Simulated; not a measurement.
# Mn2Sb2, a composed functional: a self-consistent calculation at fixed positions

Program: an electronic-structure code (development build), plane waves with its own PAW datasets. The cell is a slab in vacuum. It was generated, and needn't be a real material.

## Input

Lengths are in Å, energies in eV and positions fractional. Keys for the starting density, mixing and convergence are left out.

```yaml
crystal:
  lattice:
    - [7.249035, 0.0, 0.0]
    - [-1.266404, -4.00514, 0.0]
    - [0.0, 0.0, 18.6527372]
  atoms:
    - { symbol: Mn, position: [0.960636, 0.071574, 0.45569719] }
    - { symbol: Mn, position: [0.303976, 0.253978, 0.53084174] }
    - { symbol: Sb, position: [0.027839, 0.637947, 0.54430281] }
    - { symbol: Sb, position: [0.563153, 0.919514, 0.5252547] }
kpoints:
  mp_grid: { grid: [3, 5, 1], shift: [0.0, 0.0, 0.0] }
magnetization:
  spin_polarized: false
scf:
  occupations: { method: fermi_dirac }
  lower_state_search: "off"
hamiltonian:
  pseudopotentials: { kind: paw }
  xc: { exchange: { slater: 0.79, rpbe: 0.21 }, correlation: lyp }
efield:
  axis: 3
  dipole_correction: true
basis:
  ecutwfc: 420
```

## Result

- Free energy: -20297.5144 eV per cell, -5074.3786 eV per atom (its zero depends on the PAW datasets)
- Energy extrapolated to zero smearing: -20297.2665 eV per cell
- Valence electrons: 60
- k-points at the start of the run: 8
- Spin: not polarised

Electrons near each atom are the smooth valence density's integral over a sphere (radii in Å: Mn 1.40, Sb 1.40). The spheres may overlap, only waves up to 11 Å⁻¹ are summed, and the values aren't ionic charges.

| Atom | Electrons |
|---|---|
| Mn 1 | 14.03 |
| Mn 2 | 14.10 |
| Sb 3 | 13.03 |
| Sb 4 | 12.96 |

Long-wave Fourier components of the smooth valence density, as its integral over the cell times exp(-iG·r), in electrons:

| h k l | d, Å | Re | Im |
|---|---|---|---|
| 0 0 1 | 18.653 | -57.5 | 5.19 |
| 0 0 2 | 9.326 | 50.7 | -9.65 |
| 1 0 0 | 6.912 | 9.51 | -6.89 |
| 1 0 1 | 6.481 | -5.50 | 3.88 |
| 1 0 -1 | 6.481 | -11.8 | 9.49 |
| 0 0 3 | 6.218 | -40.8 | 12.9 |
| 1 0 2 | 5.553 | 0.36 | -0.67 |
| 1 0 -2 | 5.553 | 12.3 | -11.5 |
| 0 0 4 | 4.663 | 29.4 | -14.8 |
| 1 0 3 | 4.622 | 5.16 | -2.46 |
| 1 0 -3 | 4.622 | -11.1 | 12.9 |
| 1 -1 0 | 4.033 | 5.48 | 5.46 |
| 0 1 0 | 4.005 | 12.9 | -3.65 |
| 1 -1 1 | 3.942 | -2.06 | -8.96 |

This state isn't known to be the ground state.
